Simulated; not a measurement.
# Au4B4Cl2, r2SCAN: a self-consistent calculation at fixed positions

Program: an electronic-structure code (development build), plane waves with its own PAW datasets. The cell is a known structure type with other elements put in, at an estimated volume, with no exact symmetry. It was generated, and needn't be a real material.

## Input

Lengths are in Å, energies in eV and positions fractional. Keys for the starting density, mixing and convergence are left out.

```yaml
crystal:
  lattice:
    - [0.07328457, 5.06195292, 3.11148151]
    - [0.0048496, -5.0523445, 3.096032]
    - [5.73080977, 0.03527859, -3.03017312]
  atoms:
    - { symbol: Au, position: [0.734198, 0.491907, 0.976148] }
    - { symbol: Au, position: [0.994027, 0.775155, 0.531536] }
    - { symbol: Au, position: [0.266833, 0.513215, 0.013261] }
    - { symbol: Au, position: [0.000551, 0.316566, 0.526857] }
    - { symbol: B, position: [0.711602, 0.793777, 0.253043] }
    - { symbol: B, position: [0.065949, 0.505504, 0.265247] }
    - { symbol: B, position: [0.281412, 0.205305, 0.733566] }
    - { symbol: B, position: [0.922889, 0.544742, 0.771238] }
    - { symbol: Cl, position: [0.357682, 0.164894, 0.259959] }
    - { symbol: Cl, position: [0.631084, 0.851249, 0.727944] }
kpoints:
  mp_grid: { grid: [4, 4, 3], shift: [0.0, 0.5, 0.0] }
magnetization:
  spin_polarized: false
scf:
  occupations: { method: fermi_dirac, width: 0.011 }
  lower_state_search: "off"
hamiltonian:
  pseudopotentials: { kind: paw }
  xc: r2scan
basis:
  ecutwfc: 500
```

## Result

- Free energy: -55439.1430 eV per cell, -5543.9143 eV per atom (its zero depends on the PAW datasets)
- Energy extrapolated to zero smearing: -55439.1421 eV per cell
- Valence electrons: 102
- k-points at the start of the run: 24
- Spin: not polarised

Electrons near each atom are the smooth valence density's integral over a sphere (radii in Å: Au 1.40, B 1.15, Cl 1.28). The spheres may overlap, only waves up to 11 Å⁻¹ are summed, and the values aren't ionic charges.

| Atom | Electrons |
|---|---|
| Au 1 | 18.12 |
| Au 2 | 18.03 |
| Au 3 | 17.96 |
| Au 4 | 17.97 |
| B 5 | 2.39 |
| B 6 | 2.44 |
| B 7 | 2.54 |
| B 8 | 2.90 |
| Cl 9 | 6.11 |
| Cl 10 | 6.13 |

Long-wave Fourier components of the smooth valence density, as its integral over the cell times exp(-iG·r), in electrons:

| h k l | d, Å | Re | Im |
|---|---|---|---|
| 0 0 1 | 5.768 | -1.05 | 7.01 |
| 1 -1 0 | 5.057 | 0.99 | -1.36 |
| 1 0 0 | 4.867 | 23.5 | 0.33 |
| 0 1 0 | 4.830 | -31.6 | 1.96 |
| 0 1 -1 | 4.777 | -21.6 | 0.52 |
| 1 0 -1 | 4.762 | -22.9 | -5.84 |
| 1 -1 1 | 3.828 | 1.79 | -0.28 |
| 1 -1 -1 | 3.777 | 5.03 | 1.19 |
| 1 0 1 | 3.155 | -32.9 | 3.78 |
| 0 1 1 | 3.131 | -25.7 | -1.40 |
| 1 1 -1 | 3.103 | 4.04 | -0.39 |
| 0 1 -2 | 3.088 | -30.2 | 2.61 |
| 1 0 -2 | 3.070 | 27.5 | 7.90 |
| 2 -1 0 | 2.889 | 11.8 | -1.60 |

This state isn't known to be the ground state.
